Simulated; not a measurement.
# Si2Ir2Ce, PBE0: a self-consistent calculation at fixed positions

Program: an electronic-structure code (development build), plane waves with its own PAW datasets. The cell is a known structure type with other elements put in, at an estimated volume. It was generated, and needn't be a real material.

## Input

Lengths are in Å, energies in eV and positions fractional. Keys for the starting density, mixing and convergence are left out.

```yaml
crystal:
  lattice:
    - [0.0, 4.108784, 0.0]
    - [4.108784, 0.0, 0.0]
    - [2.054392, 2.054392, -5.054618]
  atoms:
    - { symbol: Si, position: [0.372, 0.372, 0.256] }
    - { symbol: Si, position: [0.628, 0.628, 0.744] }
    - { symbol: Ir, position: [0.75, 0.25, 0.5] }
    - { symbol: Ir, position: [0.25, 0.75, 0.5] }
    - { symbol: Ce, position: [0.0, 0.0, 0.0] }
kpoints:
  mp_grid: { grid: [3, 3, 2], shift: [0, 0, 0] }
magnetization:
  spin_polarized: false
scf:
  occupations: { method: gaussian, width: 0.0772 }
hamiltonian:
  pseudopotentials: { kind: paw }
  xc: pbe0
basis:
  ecutwfc: 420
```

## Result

The hybrid ran on the mesh above. Its free energy and density were then corrected to a 5×5×4 mesh, by adding the change that a PBE run showed between the two meshes.

- Free energy: -31724.5500 eV per cell, -6344.9100 eV per atom (its zero depends on the PAW datasets)
- Valence electrons: 54
- Spin: not polarised

Electrons near each atom are the smooth valence density's integral over a sphere (radii in Å: Si 1.40, Ir 1.40, Ce 1.40). The spheres may overlap, only waves up to 11 Å⁻¹ are summed, and the values aren't ionic charges.

| Atom | Electrons |
|---|---|
| Si 1 | 4.00 |
| Si 2 | 4.00 |
| Ir 3 | 16.30 |
| Ir 4 | 16.30 |
| Ce 5 | 9.22 |

Long-wave Fourier components of the smooth valence density, as its integral over the cell times exp(-iG·r), in electrons:

| h k l | d, Å | Re | Im |
|---|---|---|---|
| 0 0 1 | 5.055 | -19.9 | 0.00 |
| 0 1 0 | 3.806 | 3.80 | 0.00 |
| 0 1 1 | 3.806 | 3.78 | 0.00 |
| 1 0 0 | 3.806 | 3.81 | 0.00 |
| 1 0 1 | 3.806 | 3.81 | 0.00 |
| 1 1 1 | 2.905 | -13.3 | 0.00 |
| 1 -1 0 | 2.905 | -13.3 | 0.00 |
| 0 1 2 | 2.606 | 4.27 | 0.00 |
| 0 1 -1 | 2.606 | 4.31 | 0.00 |
| 1 0 2 | 2.606 | 4.32 | 0.00 |
| 1 0 -1 | 2.606 | 4.28 | 0.00 |
| 0 0 2 | 2.527 | 18.0 | 0.00 |
| 1 1 0 | 2.519 | 19.2 | 0.00 |
| 1 1 2 | 2.519 | 19.2 | 0.00 |

This state isn't known to be the ground state.
